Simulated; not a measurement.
# Co2As2, PBE: a self-consistent calculation at fixed positions

Program: an electronic-structure code (development build), plane waves with its own PAW datasets. The cell is a known structure type with other elements put in, at an estimated volume. It was generated, and needn't be a real material.

## Input

Lengths are in Å, energies in eV and positions fractional. Keys for the starting density, mixing and convergence are left out.

```yaml
crystal:
  lattice:
    - [5.03262379, 2.51631189, 2.51631189]
    - [2.51631189, 5.03262379, 2.51631189]
    - [2.51631189, 2.51631189, 5.03262379]
  atoms:
    - { symbol: Co, position: [0.0, 0.0, 0.0], spin: 4.0 }
    - { symbol: Co, position: [0.5, 0.5, 0.5], spin: 4.0 }
    - { symbol: As, position: [0.25, 0.25, 0.25] }
    - { symbol: As, position: [0.75, 0.75, 0.75] }
kpoints:
  mp_grid: { grid: [6, 6, 6], shift: [0.0, 0.0, 0.0] }
magnetization:
  spin_polarized: true
scf:
  occupations: { method: fermi_dirac }
hamiltonian:
  pseudopotentials: { kind: paw }
  xc: pbe
basis:
  ecutwfc: 420
```

## Result

- Free energy: -19963.7646 eV per cell, -4990.9411 eV per atom (its zero depends on the PAW datasets)
- Energy extrapolated to zero smearing: -19963.6705 eV per cell
- Valence electrons: 64
- k-points at the start of the run: 112 (the crystal's symmetry wasn't imposed)
- Spin: collinear
- Total spin moment of the cell: about 1.5 μB

Electrons near each atom are the smooth valence density's integral over a sphere (radii in Å: Co 1.39, As 1.40). The spheres may overlap, only waves up to 11 Å⁻¹ are summed, and the values aren't ionic charges. The spin moments are the program's own, from other spheres that don't overlap.

| Atom | Electrons | Spin moment, μB |
|---|---|---|
| Co 1 | 16.63 | 0.73 |
| Co 2 | 16.63 | 0.73 |
| As 3 | 14.12 | -0.01 |
| As 4 | 14.12 | -0.01 |

Long-wave Fourier components of the smooth valence density, as the integral over the cell of the density times exp(-iG·r), in electrons:

| h k l | d, Å | Re | Im |
|---|---|---|---|
| 0 1 1 | 2.906 | 5.17 | 0.00 |
| 1 0 1 | 2.906 | 5.17 | 0.00 |
| 1 1 0 | 2.906 | 5.17 | 0.00 |
| 2 2 2 | 2.906 | 5.17 | 0.00 |
| 1 2 1 | 2.516 | 40.3 | 0.00 |
| 1 1 2 | 2.516 | 40.3 | 0.00 |
| 2 1 1 | 2.516 | 40.3 | 0.00 |
| 0 1 -1 | 1.779 | 29.8 | 0.00 |
| 1 -1 0 | 1.779 | 29.8 | 0.00 |
| 1 0 -1 | 1.779 | 29.8 | 0.00 |
| 2 3 3 | 1.779 | 29.8 | 0.00 |
| 3 2 3 | 1.779 | 29.8 | 0.00 |
| 3 3 2 | 1.779 | 29.8 | 0.00 |
| 0 2 0 | 1.517 | 4.09 | 0.00 |

This state isn't known to be the ground state.
